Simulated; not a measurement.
# Ga5BIr, a composed functional: a self-consistent calculation at fixed positions

Program: an electronic-structure code (development build), plane waves with its own PAW datasets. The cell is a known structure type with other elements put in, then strained and with its atoms displaced. It was generated, and needn't be a real material.

## Input

Lengths are in Å, energies in eV and positions fractional. Keys for the starting density, mixing and convergence are left out.

```yaml
crystal:
  lattice:
    - [4.061044, -0.020357, 0.030121]
    - [-0.020357, 4.073625, 0.001585]
    - [0.047839, 0.002517, 6.509554]
  atoms:
    - { symbol: Ga, position: [0.97192, 0.47873, 0.312532] }
    - { symbol: Ga, position: [0.513111, 0.966888, 0.309928] }
    - { symbol: Ga, position: [0.988958, 0.482921, 0.731692] }
    - { symbol: Ga, position: [0.508221, 0.041009, 0.705736] }
    - { symbol: B, position: [0.024661, 0.979658, 0.011126] }
    - { symbol: Ir, position: [0.008434, 0.039333, 0.46573] }
    - { symbol: Ga, position: [0.516055, 0.475643, 0.01546] }
kpoints:
  mp_grid: { grid: [5, 5, 3], shift: [0.0, 0.5, 0.5] }
magnetization:
  spin_polarized: false
scf:
  occupations: { method: fermi_dirac }
  lower_state_search: "off"
hamiltonian:
  pseudopotentials: { kind: paw }
  xc: { exchange: { rpbe: 0.67, pbe: 0.33 }, correlation: vwn5 }
basis:
  ecutwfc: 420
```

## Result

- Free energy: -31297.6395 eV per cell, -4471.0914 eV per atom (its zero depends on the PAW datasets)
- Energy extrapolated to zero smearing: -31297.5957 eV per cell
- Valence electrons: 85
- k-points at the start of the run: 38
- Spin: not polarised

Electrons near each atom are the smooth valence density's integral over a sphere (radii in Å: Ga 1.40, B 1.15, Ir 1.40). The spheres may overlap, only waves up to 11 Å⁻¹ are summed, and the values aren't ionic charges.

| Atom | Electrons |
|---|---|
| Ga 1 | 12.87 |
| Ga 2 | 12.59 |
| Ga 3 | 12.13 |
| Ga 4 | 12.18 |
| B 5 | 2.30 |
| Ir 6 | 16.83 |
| Ga 7 | 12.01 |

Long-wave Fourier components of the smooth valence density, as its integral over the cell times exp(-iG·r), in electrons:

| h k l | d, Å | Re | Im |
|---|---|---|---|
| 0 0 1 | 6.509 | -13.9 | -3.34 |
| 0 1 0 | 4.074 | 3.50 | -7.51 |
| 1 0 0 | 4.061 | 4.04 | 4.05 |
| 1 0 1 | 3.468 | -16.7 | -0.97 |
| 0 1 1 | 3.454 | -16.7 | -0.01 |
| 0 1 -1 | 3.452 | -23.4 | 4.11 |
| 1 0 -1 | 3.422 | -18.8 | 1.28 |
| 0 0 2 | 3.255 | -10.2 | 8.60 |
| 1 -1 0 | 2.890 | -15.7 | -0.01 |
| 1 1 0 | 2.861 | -15.2 | -5.11 |
| 1 -1 1 | 2.651 | 13.7 | -8.18 |
| 1 -1 -1 | 2.632 | 6.80 | -0.70 |
| 1 1 1 | 2.630 | 5.73 | 0.35 |
| 1 1 -1 | 2.609 | 15.5 | 7.15 |

This state isn't known to be the ground state.
